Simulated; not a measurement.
# Fe4Sb4S4, PBE: a self-consistent calculation at fixed positions

Program: an electronic-structure code (development build), plane waves with its own PAW datasets. The cell matches entry 1011042 of the Crystallography Open Database, at 1.028 times its volume per atom.

## Input

Lengths are in Å, energies in eV and positions fractional. Keys for the starting density, mixing and convergence are left out.

```yaml
crystal:
  lattice:
    - [6.075272, 0.0, 0.0]
    - [0.0, 5.984446, 0.0]
    - [2.288612, 0.0, 5.62772]
  atoms:
    - { symbol: Fe, position: [0.7, 0.015, 0.3] }
    - { symbol: Fe, position: [0.3, 0.515, 0.2] }
    - { symbol: Fe, position: [0.3, 0.985, 0.7] }
    - { symbol: Fe, position: [0.7, 0.485, 0.8] }
    - { symbol: Sb, position: [0.148, 0.13, 0.132] }
    - { symbol: Sb, position: [0.852, 0.63, 0.368] }
    - { symbol: Sb, position: [0.852, 0.87, 0.868] }
    - { symbol: Sb, position: [0.148, 0.37, 0.632] }
    - { symbol: S, position: [0.645, 0.144, 0.667] }
    - { symbol: S, position: [0.355, 0.644, 0.833] }
    - { symbol: S, position: [0.355, 0.856, 0.333] }
    - { symbol: S, position: [0.645, 0.356, 0.167] }
kpoints:
  mp_grid: { grid: [3, 3, 3], shift: [0.5, 0.5, 0.5] }
magnetization:
  spin_polarized: false
scf:
  occupations: { method: fermi_dirac }
  lower_state_search: "off"
hamiltonian:
  pseudopotentials: { kind: paw }
  xc: pbe
basis:
  ecutwfc: 420
```

## Result

- Free energy: -47472.4719 eV per cell, -3956.0393 eV per atom (its zero depends on the PAW datasets)
- Energy extrapolated to zero smearing: -47472.4497 eV per cell
- Valence electrons: 148
- k-points at the start of the run: 10
- Spin: not polarised

Electrons near each atom are the smooth valence density's integral over a sphere (radii in Å: Fe 1.40, Sb 1.40, S 1.32). The spheres may overlap, only waves up to 11 Å⁻¹ are summed, and the values aren't ionic charges.

| Atom | Electrons |
|---|---|
| Fe 1 | 16.24 |
| Fe 2 | 16.24 |
| Fe 3 | 16.24 |
| Fe 4 | 16.24 |
| Sb 5 | 13.16 |
| Sb 6 | 13.16 |
| Sb 7 | 13.16 |
| Sb 8 | 13.16 |
| S 9 | 5.50 |
| S 10 | 5.50 |
| S 11 | 5.50 |
| S 12 | 5.50 |

Long-wave Fourier components of the smooth valence density, as its integral over the cell times exp(-iG·r), in electrons:

| h k l | d, Å | Re | Im |
|---|---|---|---|
| 1 0 0 | 5.628 | 0.65 | 0.00 |
| 0 1 1 | 4.100 | -0.69 | 0.00 |
| 0 1 -1 | 4.100 | -0.69 | 0.00 |
| 1 1 0 | 4.100 | -11.4 | 0.00 |
| 1 -1 0 | 4.100 | 11.4 | 0.00 |
| 1 1 1 | 3.855 | 42.8 | 0.00 |
| 1 -1 1 | 3.855 | 42.8 | 0.00 |
| 1 0 2 | 3.011 | -34.1 | 0.00 |
| 0 2 0 | 2.992 | 40.4 | 0.00 |
| 1 1 -1 | 2.951 | -6.90 | 0.00 |
| 1 -1 -1 | 2.951 | -6.90 | 0.00 |
| 0 0 2 | 2.814 | -43.5 | 0.00 |
| 2 0 0 | 2.814 | -47.8 | 0.00 |
| 1 1 2 | 2.690 | -15.2 | 0.00 |

This state isn't known to be the ground state.
